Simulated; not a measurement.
# C3Mo2Pr, r2SCAN: a self-consistent calculation at fixed positions

Program: an electronic-structure code (development build), plane waves with its own PAW datasets. The cell is a slab in vacuum. It was generated, and needn't be a real material.

## Input

Lengths are in Å, energies in eV and positions fractional. Keys for the starting density, mixing and convergence are left out.

```yaml
crystal:
  lattice:
    - [3.872419, 0.0, 0.0]
    - [0.035384, 3.878423, 0.0]
    - [0.0, 0.0, 16.612883]
  atoms:
    - { symbol: C, position: [0.518246, 0.47684, 0.041959] }
    - { symbol: C, position: [0.507616, 0.457676, 0.178642] }
    - { symbol: Mo, position: [0.01344, 0.439915, 0.267059], spin: 2.0 }
    - { symbol: Mo, position: [0.509949, 0.947959, 0.26511], spin: 2.0 }
    - { symbol: Pr, position: [0.000637, 0.9711, 0.109513], spin: 2.0 }
    - { symbol: C, position: [0.029106, 0.94076, 0.262628] }
kpoints:
  mp_grid: { grid: [5, 5, 1], shift: [0.0, 0.0, 0.0] }
magnetization:
  spin_polarized: true
scf:
  occupations: { method: fermi_dirac }
hamiltonian:
  pseudopotentials: { kind: paw }
  xc: r2scan
basis:
  ecutwfc: 500
```

## Result

- Free energy: -17630.3051 eV per cell, -2938.3842 eV per atom (its zero depends on the PAW datasets)
- Energy extrapolated to zero smearing: -17630.2108 eV per cell
- Valence electrons: 53
- k-points at the start of the run: 13
- Spin: collinear
- Total spin moment of the cell: about 0.8 μB

Electrons near each atom are the smooth valence density's integral over a sphere (radii in Å: C 1.06, Mo 1.40, Pr 1.40). The spheres may overlap, only waves up to 11 Å⁻¹ are summed, and the values aren't ionic charges. The spin moments are the program's own, from other spheres that don't overlap.

| Atom | Electrons | Spin moment, μB |
|---|---|---|
| C 1 | 3.16 | -0.80 |
| C 2 | 3.45 | 0.06 |
| Mo 3 | 13.18 | 0.08 |
| Mo 4 | 13.23 | -0.14 |
| Pr 5 | 10.38 | 1.94 |
| C 6 | 4.55 | -0.01 |

Long-wave Fourier components of the smooth valence density, as its integral over the cell times exp(-iG·r), in electrons:

| h k l | d, Å | Re | Im |
|---|---|---|---|
| 0 0 1 | 16.613 | 12.1 | -43.7 |
| 0 0 2 | 8.306 | -25.7 | -10.2 |
| 0 0 3 | 5.538 | 2.04 | 15.2 |
| 0 0 4 | 4.153 | 14.8 | -11.4 |
| 0 1 0 | 3.878 | 4.65 | 0.80 |
| 1 0 0 | 3.872 | 4.63 | -0.32 |
| 0 1 1 | 3.777 | 2.18 | -4.03 |
| 0 1 -1 | 3.777 | 0.81 | 4.61 |
| 1 0 1 | 3.771 | 0.80 | -3.82 |
| 1 0 -1 | 3.771 | 1.89 | 4.66 |
| 0 1 2 | 3.514 | -1.79 | -3.27 |
| 0 1 -2 | 3.514 | -2.71 | 2.73 |
| 1 0 2 | 3.510 | -1.67 | -1.78 |
| 1 0 -2 | 3.510 | -2.42 | 3.53 |

This state isn't known to be the ground state. An open f shell has many self-consistent states, and a run often ends in a higher one.
